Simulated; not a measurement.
# O4Bi2Pb2, a composed functional: a self-consistent calculation at fixed positions

Program: an electronic-structure code (development build), plane waves with its own PAW datasets. The cell is a known structure type with other elements put in, then strained and with its atoms displaced. It was generated, and needn't be a real material.

## Input

Lengths are in Å, energies in eV and positions fractional. Keys for the starting density, mixing and convergence are left out.

```yaml
crystal:
  lattice:
    - [3.946285, 3.728744, -0.069632]
    - [3.885891, -3.668901, 0.041796]
    - [3.436978, 0.09523, -4.819478]
  atoms:
    - { symbol: O, position: [0.552245, 0.917854, 0.71777] }
    - { symbol: O, position: [0.068487, 0.506606, 0.760781] }
    - { symbol: O, position: [0.484292, 0.115606, 0.257543] }
    - { symbol: O, position: [0.918574, 0.563278, 0.156436] }
    - { symbol: Bi, position: [0.132729, 0.80992, 0.792025] }
    - { symbol: Bi, position: [0.878234, 0.162754, 0.219199] }
    - { symbol: Pb, position: [0.608269, 0.39015, 0.75488] }
    - { symbol: Pb, position: [0.39238, 0.635139, 0.194851] }
kpoints:
  mp_grid: { grid: [4, 4, 4], shift: [0.5, 0.0, 0.0] }
magnetization:
  spin_polarized: false
scf:
  occupations: { method: fermi_dirac, width: 0.0166 }
  lower_state_search: "off"
hamiltonian:
  pseudopotentials: { kind: paw }
  xc: { exchange: r2scan, correlation: pbesol }
basis:
  ecutwfc: 500
```

## Result

- Free energy: -50994.3290 eV per cell, -6374.2911 eV per atom (its zero depends on the PAW datasets)
- Energy extrapolated to zero smearing: -50994.3277 eV per cell
- Valence electrons: 82
- k-points at the start of the run: 32
- Spin: not polarised

Electrons near each atom are the smooth valence density's integral over a sphere (radii in Å: O 0.95, Bi 1.40, Pb 1.40). The spheres may overlap, only waves up to 11 Å⁻¹ are summed, and the values aren't ionic charges.

| Atom | Electrons |
|---|---|
| O 1 | 5.66 |
| O 2 | 5.92 |
| O 3 | 5.65 |
| O 4 | 5.95 |
| Bi 5 | 13.84 |
| Bi 6 | 12.96 |
| Pb 7 | 11.92 |
| Pb 8 | 11.94 |

Long-wave Fourier components of the smooth valence density, as its integral over the cell times exp(-iG·r), in electrons:

| h k l | d, Å | Re | Im |
|---|---|---|---|
| 0 1 0 | 4.832 | -6.68 | 3.42 |
| 1 0 0 | 4.812 | -1.68 | 1.00 |
| 0 0 1 | 4.806 | 10.9 | 1.32 |
| 1 0 1 | 4.629 | 9.56 | -1.39 |
| 0 1 1 | 4.490 | -14.2 | 0.21 |
| 1 1 1 | 3.898 | -0.48 | -1.03 |
| 1 -1 0 | 3.697 | -18.3 | -1.09 |
| 1 1 0 | 3.180 | 14.4 | 2.92 |
| 1 -1 1 | 2.973 | 15.1 | -2.64 |
| 1 1 2 | 2.894 | -16.5 | -1.55 |
| 1 -1 -1 | 2.890 | -18.5 | 1.75 |
| 0 1 -1 | 2.855 | 3.36 | 5.60 |
| 1 0 -1 | 2.814 | 0.15 | -1.41 |
| 2 0 1 | 2.708 | 37.0 | 2.92 |

This state isn't known to be the ground state.
